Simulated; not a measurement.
# O8Be5Sr2, r2SCAN: a self-consistent calculation at fixed positions

Program: an electronic-structure code (development build), plane waves with its own PAW datasets. The cell is a crystal's, with a point defect. It was generated, and needn't be a real material.

## Input

Lengths are in Å, energies in eV and positions fractional. Keys for the starting density, mixing and convergence are left out.

```yaml
crystal:
  lattice:
    - [4.610866, -0.01289, 0.003801]
    - [-2.316596, 4.014608, -0.005264]
    - [0.007386, -0.007546, 8.972202]
  atoms:
    - { symbol: O, position: [0.633856, 0.33766, 0.254774] }
    - { symbol: O, position: [0.335176, 0.673311, 0.757304] }
    - { symbol: Be, position: [0.016545, 0.00616, 0.000888] }
    - { symbol: Be, position: [0.998298, 0.974796, 0.505543] }
    - { symbol: O, position: [0.677878, 0.014568, 0.998195] }
    - { symbol: O, position: [0.321321, 0.354693, 0.490251] }
    - { symbol: O, position: [0.02658, 0.692326, 0.997074] }
    - { symbol: O, position: [0.633522, 0.999722, 0.494723] }
    - { symbol: O, position: [0.297781, 0.312475, 0.002173] }
    - { symbol: O, position: [0.985208, 0.682078, 0.506286] }
    - { symbol: Sr, position: [0.336263, 0.651546, 0.247686] }
    - { symbol: Sr, position: [0.645034, 0.318428, 0.75367] }
    - { symbol: Be, position: [0.377655, 0.701131, 0.923456] }
    - { symbol: Be, position: [0.631758, 0.326231, 0.066086] }
    - { symbol: Be, position: [0.690806, 0.358046, 0.4295] }
kpoints:
  mp_grid: { grid: [5, 5, 2], shift: [0.5, 0.0, 0.5] }
magnetization:
  spin_polarized: false
scf:
  occupations: { method: fermi_dirac, width: 0.0377 }
  lower_state_search: "off"
hamiltonian:
  pseudopotentials: { kind: paw }
  xc: r2scan
total_charge: 1
basis:
  ecutwfc: 500
```

## Result

- Free energy: -12144.8241 eV per cell, -809.6549 eV per atom (its zero depends on the PAW datasets)
- Energy extrapolated to zero smearing: -12144.7896 eV per cell
- Valence electrons: 77
- k-points at the start of the run: 25
- Spin: not polarised

Electrons near each atom are the smooth valence density's integral over a sphere (radii in Å: O 0.95, Be 1.31, Sr 1.40). The spheres may overlap, only waves up to 11 Å⁻¹ are summed, and the values aren't ionic charges.

| Atom | Electrons |
|---|---|
| O 1 | 5.72 |
| O 2 | 5.58 |
| Be 3 | 5.87 |
| Be 4 | 4.76 |
| O 5 | 5.90 |
| O 6 | 5.54 |
| O 7 | 5.81 |
| O 8 | 5.56 |
| O 9 | 5.96 |
| O 10 | 5.82 |
| Sr 11 | 8.02 |
| Sr 12 | 7.99 |
| Be 13 | 4.66 |
| Be 14 | 3.75 |
| Be 15 | 4.37 |

Long-wave Fourier components of the smooth valence density, as its integral over the cell times exp(-iG·r), in electrons:

| h k l | d, Å | Re | Im |
|---|---|---|---|
| 0 0 1 | 8.972 | 2.00 | -0.79 |
| 0 0 2 | 4.486 | 12.3 | 2.48 |
| 0 1 0 | 4.008 | -9.66 | -0.65 |
| 1 -1 0 | 4.006 | -9.30 | -0.90 |
| 1 0 0 | 3.987 | -12.2 | -1.79 |
| 0 1 -1 | 3.662 | 1.66 | -1.95 |
| 1 -1 1 | 3.661 | 0.35 | -0.46 |
| 0 1 1 | 3.657 | 0.95 | 1.02 |
| 1 -1 -1 | 3.655 | -1.04 | 3.26 |
| 1 0 1 | 3.644 | 0.09 | -0.93 |
| 1 0 -1 | 3.643 | 1.69 | -2.71 |
| 1 -1 2 | 2.992 | 7.40 | -0.08 |
| 0 1 -2 | 2.991 | 10.6 | 0.69 |
| 0 0 3 | 2.991 | -0.17 | -0.79 |

This state isn't known to be the ground state.
